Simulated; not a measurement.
# Mn2As2, PBE +U: a self-consistent calculation at fixed positions

Program: an electronic-structure code (development build), plane waves with its own PAW datasets. The cell is a known structure type with other elements put in, at an estimated volume. It was generated, and needn't be a real material.

## Input

Lengths are in Å, energies in eV and positions fractional. Keys for the starting density, mixing and convergence are left out.

```yaml
crystal:
  lattice:
    - [2.78722821, 2.78722821, 0.0]
    - [-2.78722821, 2.78722821, 0.0]
    - [0.0, 0.0, 5.57445642]
  atoms:
    - { symbol: Mn, position: [0.0, 0.0, 0.0], spin: 4.0 }
    - { symbol: Mn, position: [0.5, 0.5, 0.5], spin: -4.0 }
    - { symbol: As, position: [0.5, 0.0, 0.25] }
    - { symbol: As, position: [0.0, 0.5, 0.75] }
kpoints:
  mp_grid: { grid: [5, 5, 3], shift: [0.0, 0.0, 0.0] }
magnetization:
  spin_polarized: true
scf:
  occupations: { method: fermi_dirac }
hamiltonian:
  pseudopotentials: { kind: paw }
  xc: pbe
  hubbard:
    projectors: all-electron-ortho-atomic
    sites: [{ species: Mn, l: d, u_eff: 6.95 }]
basis:
  ecutwfc: 420
```

## Result

- Free energy: -17504.7976 eV per cell, -4376.1994 eV per atom (its zero depends on the PAW datasets)
- Energy extrapolated to zero smearing: -17504.7764 eV per cell
- Valence electrons: 60
- k-points at the start of the run: 12
- Spin: collinear
- Total spin moment of the cell: about -8.0 μB

Electrons near each atom are the smooth valence density's integral over a sphere (radii in Å: Mn 1.40, As 1.40). The spheres may overlap, only waves up to 11 Å⁻¹ are summed, and the values aren't ionic charges. The spin moments are the program's own, from other spheres that don't overlap.

| Atom | Electrons | Spin moment, μB |
|---|---|---|
| Mn 1 | 14.25 | -4.18 |
| Mn 2 | 14.25 | -4.18 |
| As 3 | 14.34 | 0.36 |
| As 4 | 14.34 | 0.36 |

Long-wave Fourier components of the smooth valence density, as its integral over the cell times exp(-iG·r), in electrons:

| h k l | d, Å | Re | Im |
|---|---|---|---|
| 0 1 1 | 3.218 | 21.3 | -21.1 |
| 0 1 -1 | 3.218 | 21.3 | 21.1 |
| 1 0 1 | 3.218 | 21.3 | 21.1 |
| 1 0 -1 | 3.218 | 21.3 | -21.1 |
| 1 1 0 | 2.787 | 0.49 | 0.00 |
| 1 -1 0 | 2.787 | 0.49 | 0.00 |
| 0 0 2 | 2.787 | 0.49 | 0.00 |
| 0 2 0 | 1.971 | 28.9 | 0.00 |
| 1 1 2 | 1.971 | 28.9 | 0.00 |
| 1 1 -2 | 1.971 | 28.9 | 0.00 |
| 1 -1 2 | 1.971 | 28.9 | 0.00 |
| 1 -1 -2 | 1.971 | 28.9 | 0.00 |
| 2 0 0 | 1.971 | 28.9 | 0.00 |
| 1 2 1 | 1.681 | 12.3 | 11.7 |

This state isn't known to be the ground state.
